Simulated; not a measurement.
# SrFe2As2, PBE: a self-consistent calculation at fixed positions

Program: an electronic-structure code (development build), plane waves with its own PAW datasets. The cell is strained, with displaced atoms. It was generated, and needn't be a real material.

## Input

Lengths are in Å, energies in eV and positions fractional. Keys for the starting density, mixing and convergence are left out.

```yaml
crystal:
  lattice:
    - [-0.012024, 3.838212, 0.013881]
    - [3.838849, -0.012024, 0.003652]
    - [1.907659, 1.891225, -6.006217]
  atoms:
    - { symbol: Sr, position: [0.986927, 0.998815, 0.997202] }
    - { symbol: Fe, position: [0.248479, 0.754623, 0.497523] }
    - { symbol: Fe, position: [0.711739, 0.23982, 0.491928] }
    - { symbol: As, position: [0.34105, 0.349504, 0.290889] }
    - { symbol: As, position: [0.613946, 0.65203, 0.706323] }
kpoints:
  mp_grid: { grid: [5, 5, 3], shift: [0.5, 0.0, 0.5] }
magnetization:
  spin_polarized: false
scf:
  occupations: { method: fermi_dirac }
  lower_state_search: "off"
hamiltonian:
  pseudopotentials: { kind: paw }
  xc: pbe
basis:
  ecutwfc: 420
```

## Result

- Free energy: -22219.8666 eV per cell, -4443.9733 eV per atom (its zero depends on the PAW datasets)
- Energy extrapolated to zero smearing: -22219.8021 eV per cell
- Valence electrons: 72
- k-points at the start of the run: 38
- Spin: not polarised

Electrons near each atom are the smooth valence density's integral over a sphere (radii in Å: Sr 1.40, Fe 1.40, As 1.40). The spheres may overlap, only waves up to 11 Å⁻¹ are summed, and the values aren't ionic charges.

| Atom | Electrons |
|---|---|
| Sr 1 | 8.07 |
| Fe 2 | 16.27 |
| Fe 3 | 16.28 |
| As 4 | 14.65 |
| As 5 | 14.59 |

Long-wave Fourier components of the smooth valence density, as its integral over the cell times exp(-iG·r), in electrons:

| h k l | d, Å | Re | Im |
|---|---|---|---|
| 0 0 1 | 6.015 | -28.4 | -0.89 |
| 1 0 0 | 3.664 | -11.9 | -1.99 |
| 0 1 0 | 3.659 | -6.28 | 0.13 |
| 0 1 1 | 3.655 | -10.3 | 0.00 |
| 1 0 1 | 3.649 | -3.46 | -0.79 |
| 0 0 2 | 3.007 | 10.0 | 1.38 |
| 1 0 -1 | 2.783 | 23.4 | 2.74 |
| 0 1 -1 | 2.776 | 21.4 | -0.27 |
| 0 1 2 | 2.770 | 23.3 | 0.55 |
| 1 0 2 | 2.763 | 18.6 | 2.69 |
| 1 -1 0 | 2.723 | 1.22 | 0.73 |
| 1 1 1 | 2.706 | 1.75 | -0.55 |
| 1 -1 -1 | 2.484 | 20.8 | 1.30 |
| 1 -1 1 | 2.477 | 17.4 | 2.21 |

This state isn't known to be the ground state.
